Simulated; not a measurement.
# CrMnTiIr, PBE: a self-consistent calculation at fixed positions

Program: an electronic-structure code (development build), plane waves with its own PAW datasets. The cell is a known structure type with other elements put in, at an estimated volume. It was generated, and needn't be a real material.

## Input

Lengths are in Å, energies in eV and positions fractional. Keys for the starting density, mixing and convergence are left out.

```yaml
crystal:
  lattice:
    - [3.71417146, 0.0, 0.0]
    - [0.0, 3.71417146, 0.0]
    - [0.0, 0.0, 3.71417146]
  atoms:
    - { symbol: Cr, position: [0.0, 0.0, 0.0], spin: 2.48, spin_axis: [0.0, 0.0, 1.0] }
    - { symbol: Mn, position: [0.0, 0.5, 0.5], spin: 3.72, spin_axis: [0.98353, 0.0, -0.18077] }
    - { symbol: Ti, position: [0.5, 0.0, 0.5] }
    - { symbol: Ir, position: [0.5, 0.5, 0.0] }
kpoints:
  mp_grid: { grid: [5, 5, 5], shift: [0.0, 0.0, 0.0] }
magnetization:
  noncollinear: true
  spin_orbit: false
scf:
  occupations: { method: fermi_dirac }
hamiltonian:
  pseudopotentials: { kind: paw }
  xc: pbe
basis:
  ecutwfc: 420
```

## Result

The moments were held by a constraint that the input above leaves out: spin_locking {"lock_directions": true}.

- Free energy: -21712.2143 eV per cell, -5428.0536 eV per atom (its zero depends on the PAW datasets)
- Energy extrapolated to zero smearing: -21712.1245 eV per cell
- Valence electrons: 58
- k-points at the start of the run: 27
- Spin: spinor wavefunctions
- Total spin moment of the cell: about (2.0, 0.0, 0.1) μB

Electrons near each atom are the smooth valence density's integral over a sphere (radii in Å: Cr 1.40, Mn 1.40, Ti 1.40, Ir 1.40). The spheres may overlap, only waves up to 11 Å⁻¹ are summed, and the values aren't ionic charges. The spin moments are the program's own, under a smooth weight round each atom that overlaps its neighbours', so an atom can show some of a neighbour's spin and they needn't add up to the total.

| Atom | Electrons | Spin moment (x, y, z), μB |
|---|---|---|
| Cr 1 | 13.83 | 0.02, 0.00, 0.44 |
| Mn 2 | 14.98 | 1.87, 0.00, -0.34 |
| Ti 3 | 11.47 | -0.03, 0.00, 0.00 |
| Ir 4 | 16.33 | 0.06, 0.00, -0.01 |

Long-wave Fourier components of the smooth valence density, as its integral over the cell times exp(-iG·r), in electrons:

| h k l | d, Å | Re | Im |
|---|---|---|---|
| 0 0 1 | 3.714 | 2.29 | 0.00 |
| 0 1 0 | 3.714 | -4.37 | 0.00 |
| 1 0 0 | 3.714 | 1.95 | 0.00 |
| 0 1 1 | 2.626 | 2.92 | 0.00 |
| 0 1 -1 | 2.626 | 2.92 | 0.00 |
| 1 0 1 | 2.626 | -3.08 | 0.00 |
| 1 0 -1 | 2.626 | -3.08 | 0.00 |
| 1 1 0 | 2.626 | 1.09 | 0.00 |
| 1 -1 0 | 2.626 | 1.09 | 0.00 |
| 1 1 1 | 2.144 | 26.6 | 0.00 |
| 1 1 -1 | 2.144 | 26.6 | 0.00 |
| 1 -1 1 | 2.144 | 26.6 | 0.00 |
| 1 -1 -1 | 2.144 | 26.6 | 0.00 |
| 0 0 2 | 1.857 | 22.0 | 0.00 |
